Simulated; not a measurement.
# Sc3OsC4, PBEsol with spin-orbit coupling: a self-consistent calculation at fixed positions

Program: an electronic-structure code (development build), plane waves with its own PAW datasets. The cell is strained, with displaced atoms. It was generated, and needn't be a real material.

## Input

Lengths are in Å, energies in eV and positions fractional. Keys for the starting density, mixing and convergence are left out.

```yaml
crystal:
  lattice:
    - [0.044106, 4.609215, 0.050966]
    - [3.417143, 0.03276, 0.033116]
    - [1.669128, 2.250689, -6.07788]
  atoms:
    - { symbol: Sc, position: [0.492151, 0.011211, 0.001124] }
    - { symbol: Sc, position: [0.193328, 0.185704, 0.611621] }
    - { symbol: Sc, position: [0.810727, 0.811272, 0.376681] }
    - { symbol: Os, position: [0.009826, 0.508012, 0.00852], spin: 2, spin_axis: [0.2494, 0.33629, -0.90814] }
    - { symbol: C, position: [0.532382, 0.374618, 0.265081] }
    - { symbol: C, position: [0.217353, 0.373692, 0.258643] }
    - { symbol: C, position: [0.468231, 0.613939, 0.742935] }
    - { symbol: C, position: [0.795147, 0.637833, 0.740174] }
kpoints:
  mp_grid: { grid: [4, 5, 3], shift: [0.0, 0.0, 0.0] }
magnetization:
  noncollinear: true
  spin_orbit: true
scf:
  occupations: { method: fermi_dirac }
hamiltonian:
  pseudopotentials: { kind: paw_fr }
  xc: pbesol
basis:
  ecutwfc: 420
```

## Result

- Free energy: -18604.3950 eV per cell, -2325.5494 eV per atom (its zero depends on the PAW datasets)
- Energy extrapolated to zero smearing: -18604.3537 eV per cell
- Valence electrons: 65
- k-points at the start of the run: 60
- Spin: spinor wavefunctions, with every site's spin moment under 0.01 μB

Electrons near each atom are the smooth valence density's integral over a sphere (radii in Å: Sc 1.40, Os 1.40, C 1.06). The spheres may overlap, only waves up to 11 Å⁻¹ are summed, and the values aren't ionic charges.

| Atom | Electrons |
|---|---|
| Sc 1 | 9.91 |
| Sc 2 | 9.84 |
| Sc 3 | 9.86 |
| Os 4 | 15.02 |
| C 5 | 4.05 |
| C 6 | 4.10 |
| C 7 | 3.98 |
| C 8 | 3.96 |

Long-wave Fourier components of the smooth valence density, as its integral over the cell times exp(-iG·r), in electrons:

| h k l | d, Å | Re | Im |
|---|---|---|---|
| 0 0 1 | 6.118 | 8.40 | -1.30 |
| 1 0 0 | 4.344 | 5.24 | -1.27 |
| 1 0 1 | 4.281 | 5.31 | -1.42 |
| 0 1 0 | 3.307 | -5.01 | 0.04 |
| 0 1 1 | 3.274 | -5.15 | 0.80 |
| 1 0 -1 | 3.088 | -4.84 | -0.09 |
| 0 0 2 | 3.059 | 7.52 | -0.80 |
| 1 0 2 | 3.021 | -4.98 | -2.72 |
| 1 1 1 | 2.769 | 2.03 | 1.80 |
| 1 -1 0 | 2.720 | 2.57 | -0.96 |
| 0 1 -1 | 2.644 | -6.20 | -0.08 |
| 0 1 2 | 2.594 | -5.47 | -0.21 |
| 1 1 0 | 2.551 | -20.9 | 1.40 |
| 1 1 2 | 2.496 | -20.8 | 1.04 |

This state isn't known to be the ground state.
